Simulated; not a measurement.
# Li2Eu2P2Se7Te, a composed functional: a self-consistent calculation at fixed positions

Program: an electronic-structure code (development build), plane waves with its own PAW datasets. The cell is a crystal's, with a point defect. It was generated, and needn't be a real material.

## Input

Lengths are in Å, energies in eV and positions fractional. Keys for the starting density, mixing and convergence are left out.

```yaml
crystal:
  lattice:
    - [-10.889076, -0.017209, -0.011442]
    - [-0.004969, -5.358583, 3.322776]
    - [0.012005, 5.360804, 3.32634]
  atoms:
    - { symbol: Li, position: [0.489453, 0.590554, 0.649581] }
    - { symbol: Li, position: [0.01367, 0.60052, 0.614191] }
    - { symbol: Eu, position: [0.492612, 0.115401, 0.068464] }
    - { symbol: Eu, position: [0.999074, 0.101594, 0.09155] }
    - { symbol: P, position: [0.237184, 0.426901, 0.842086] }
    - { symbol: P, position: [0.770619, 0.885711, 0.444177] }
    - { symbol: Se, position: [0.754325, 0.947975, 0.847323] }
    - { symbol: Se, position: [0.239364, 0.797378, 0.898614] }
    - { symbol: Se, position: [0.232278, 0.397592, 0.232644] }
    - { symbol: Se, position: [0.745153, 0.192635, 0.417279] }
    - { symbol: Se, position: [0.612911, 0.691491, 0.238752] }
    - { symbol: Se, position: [0.409737, 0.210786, 0.641356] }
    - { symbol: Se, position: [0.90968, 0.636123, 0.190082] }
    - { symbol: Te, position: [0.081339, 0.202282, 0.641623] }
kpoints:
  mp_grid: { grid: [2, 3, 3], shift: [0.5, 0.0, 0.5] }
magnetization:
  spin_polarized: false
scf:
  occupations: { method: fermi_dirac }
  lower_state_search: "off"
hamiltonian:
  pseudopotentials: { kind: paw }
  xc: { exchange: { rpbe: 0.44, rpw86: 0.56 }, correlation: lyp }
total_charge: -2
basis:
  ecutwfc: 420
```

## Result

- Free energy: -64960.8338 eV per cell, -4640.0596 eV per atom (its zero depends on the PAW datasets)
- Energy extrapolated to zero smearing: -64960.4463 eV per cell
- Valence electrons: 180
- k-points at the start of the run: 9
- Spin: not polarised

Electrons near each atom are the smooth valence density's integral over a sphere (radii in Å: Li 1.40, Eu 1.40, P 1.39, Se 1.40, Te 1.40). The spheres may overlap, only waves up to 11 Å⁻¹ are summed, and the values aren't ionic charges.

| Atom | Electrons |
|---|---|
| Li 1 | 2.49 |
| Li 2 | 2.50 |
| Eu 3 | 14.76 |
| Eu 4 | 14.80 |
| P 5 | 5.03 |
| P 6 | 5.28 |
| Se 7 | 15.08 |
| Se 8 | 15.19 |
| Se 9 | 15.03 |
| Se 10 | 15.35 |
| Se 11 | 15.20 |
| Se 12 | 15.11 |
| Se 13 | 15.13 |
| Te 14 | 14.46 |

Long-wave Fourier components of the smooth valence density, as its integral over the cell times exp(-iG·r), in electrons:

| h k l | d, Å | Re | Im |
|---|---|---|---|
| 1 0 0 | 10.889 | 5.25 | 1.62 |
| 0 0 1 | 5.652 | 17.3 | -15.1 |
| 0 1 0 | 5.649 | 21.4 | -20.5 |
| 2 0 0 | 5.444 | -9.87 | -3.20 |
| 0 1 -1 | 5.360 | 5.05 | 0.59 |
| 1 0 -1 | 5.024 | -16.7 | -6.53 |
| 1 -1 0 | 5.014 | 14.4 | 17.3 |
| 1 1 0 | 5.014 | -20.9 | 19.6 |
| 1 0 1 | 5.009 | 24.2 | -12.7 |
| 1 1 -1 | 4.815 | 5.16 | -9.31 |
| 1 -1 1 | 4.803 | -3.03 | -8.12 |
| 2 0 -1 | 3.928 | 10.6 | 8.98 |
| 2 -1 0 | 3.920 | -0.02 | 15.8 |
| 2 1 0 | 3.920 | 8.04 | -14.1 |

This state isn't known to be the ground state.
